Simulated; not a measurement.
# Rh3LuB, a composed functional with spin-orbit coupling: a self-consistent calculation at fixed positions

Program: an electronic-structure code (development build), plane waves with its own PAW datasets. The cell is strained, with displaced atoms. It was generated, and needn't be a real material.

## Input

Lengths are in Å, energies in eV and positions fractional. Keys for the starting density, mixing and convergence are left out.

```yaml
crystal:
  lattice:
    - [4.225207, -0.008538, 0.117148]
    - [-0.008538, 4.14297, -0.037422]
    - [0.117148, -0.037422, 4.057402]
  atoms:
    - { symbol: Rh, position: [0.00375, 0.49764, 0.511881] }
    - { symbol: Rh, position: [0.502666, 0.989609, 0.503807] }
    - { symbol: Rh, position: [0.494207, 0.498146, 0.00842] }
    - { symbol: Lu, position: [0.00579, 0.995674, 0.994395] }
    - { symbol: B, position: [0.522251, 0.492422, 0.494244] }
kpoints:
  mp_grid: { grid: [3, 3, 3], shift: [0, 0, 0] }
magnetization:
  noncollinear: true
  spin_orbit: true
scf:
  occupations: { method: fermi_dirac }
hamiltonian:
  pseudopotentials: { kind: paw_fr }
  xc:
    exchange: pbe
    correlation: pbe
    exx: { coeff: 0.433, omega: 0.204 }
basis:
  ecutwfc: 420
```

## Result

The hybrid ran on the mesh above. Its free energy and density were then corrected to a 4×4×5 mesh, by adding the change that a PBE run showed between the two meshes.

- Free energy: -34092.8656 eV per cell, -6818.5731 eV per atom (its zero depends on the PAW datasets)
- Valence electrons: 79
- k-points at the start of the run: 14
- Spin: spinor wavefunctions, with every site's spin moment under 0.01 μB

Electrons near each atom are the smooth valence density's integral over a sphere (radii in Å: Rh 1.40, Lu 1.40, B 1.15). The spheres may overlap, only waves up to 11 Å⁻¹ are summed, and the values aren't ionic charges.

| Atom | Electrons |
|---|---|
| Rh 1 | 16.56 |
| Rh 2 | 16.60 |
| Rh 3 | 16.66 |
| Lu 4 | 22.89 |
| B 5 | 3.51 |

Long-wave Fourier components of the smooth valence density, as its integral over the cell times exp(-iG·r), in electrons:

| h k l | d, Å | Re | Im |
|---|---|---|---|
| 1 0 0 | 4.220 | 4.83 | -1.03 |
| 0 1 0 | 4.142 | 4.80 | 0.97 |
| 0 0 1 | 4.052 | 4.87 | 1.23 |
| 1 0 1 | 3.009 | 7.76 | 0.64 |
| 1 -1 0 | 2.961 | 7.64 | 0.20 |
| 1 1 0 | 2.951 | 7.64 | -0.21 |
| 0 1 -1 | 2.923 | 7.66 | -0.82 |
| 0 1 1 | 2.871 | 7.53 | 0.54 |
| 1 0 -1 | 2.844 | 7.52 | -2.80 |
| 1 -1 1 | 2.453 | 40.3 | -2.46 |
| 1 1 1 | 2.416 | 39.8 | -0.11 |
| 1 1 -1 | 2.356 | 38.7 | 1.49 |
| 1 -1 -1 | 2.333 | 38.3 | -0.76 |
| 2 0 0 | 2.110 | 35.3 | -1.20 |

A later search on this cell and these settings reached a lower state, so the state above isn't the ground state.
